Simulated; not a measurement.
# Pr3InN, PBE: a self-consistent calculation at fixed positions

Program: an electronic-structure code (development build), plane waves with its own PAW datasets. The cell matches entry 1533890 of the Crystallography Open Database, at 0.977 times its volume per atom.

## Input

Lengths are in Å, energies in eV and positions fractional. Keys for the starting density, mixing and convergence are left out.

```yaml
crystal:
  lattice:
    - [4.97094, 0.0, 0.0]
    - [0.0, 4.97094, 0.0]
    - [0.0, 0.0, 4.97094]
  atoms:
    - { symbol: Pr, position: [0.5, 0.5, 0.0] }
    - { symbol: Pr, position: [0.0, 0.5, 0.5] }
    - { symbol: Pr, position: [0.5, 0.0, 0.5] }
    - { symbol: In, position: [0.0, 0.0, 0.0] }
    - { symbol: "N", position: [0.5, 0.5, 0.5] }
kpoints:
  mp_grid: { grid: [4, 4, 4], shift: [0.5, 0.5, 0.5] }
magnetization:
  spin_polarized: false
scf:
  occupations: { method: fermi_dirac }
  lower_state_search: "off"
hamiltonian:
  pseudopotentials: { kind: paw }
  xc: pbe
basis:
  ecutwfc: 420
```

## Result

- Free energy: -26788.4599 eV per cell, -5357.6920 eV per atom (its zero depends on the PAW datasets)
- Energy extrapolated to zero smearing: -26787.9146 eV per cell
- Valence electrons: 57
- k-points at the start of the run: 4
- Spin: not polarised

Electrons near each atom are the smooth valence density's integral over a sphere (radii in Å: Pr 1.40, In 1.40, N 1.02). The spheres may overlap, only waves up to 11 Å⁻¹ are summed, and the values aren't ionic charges.

| Atom | Electrons |
|---|---|
| Pr 1 | 10.50 |
| Pr 2 | 10.50 |
| Pr 3 | 10.50 |
| In 4 | 11.50 |
| N 5 | 4.81 |

Long-wave Fourier components of the smooth valence density, as its integral over the cell times exp(-iG·r), in electrons:

| h k l | d, Å | Re | Im |
|---|---|---|---|
| 0 0 1 | 4.971 | -3.17 | 0.00 |
| 0 1 0 | 4.971 | -3.17 | 0.00 |
| 1 0 0 | 4.971 | -3.17 | 0.00 |
| 0 1 1 | 3.515 | 5.68 | 0.00 |
| 0 1 -1 | 3.515 | 5.68 | 0.00 |
| 1 0 1 | 3.515 | 5.68 | 0.00 |
| 1 0 -1 | 3.515 | 5.68 | 0.00 |
| 1 1 0 | 3.515 | 5.68 | 0.00 |
| 1 -1 0 | 3.515 | 5.68 | 0.00 |
| 1 1 1 | 2.870 | 19.5 | 0.00 |
| 1 1 -1 | 2.870 | 19.5 | 0.00 |
| 1 -1 1 | 2.870 | 19.5 | 0.00 |
| 1 -1 -1 | 2.870 | 19.5 | 0.00 |
| 0 0 2 | 2.486 | 21.3 | 0.00 |

This state isn't known to be the ground state.
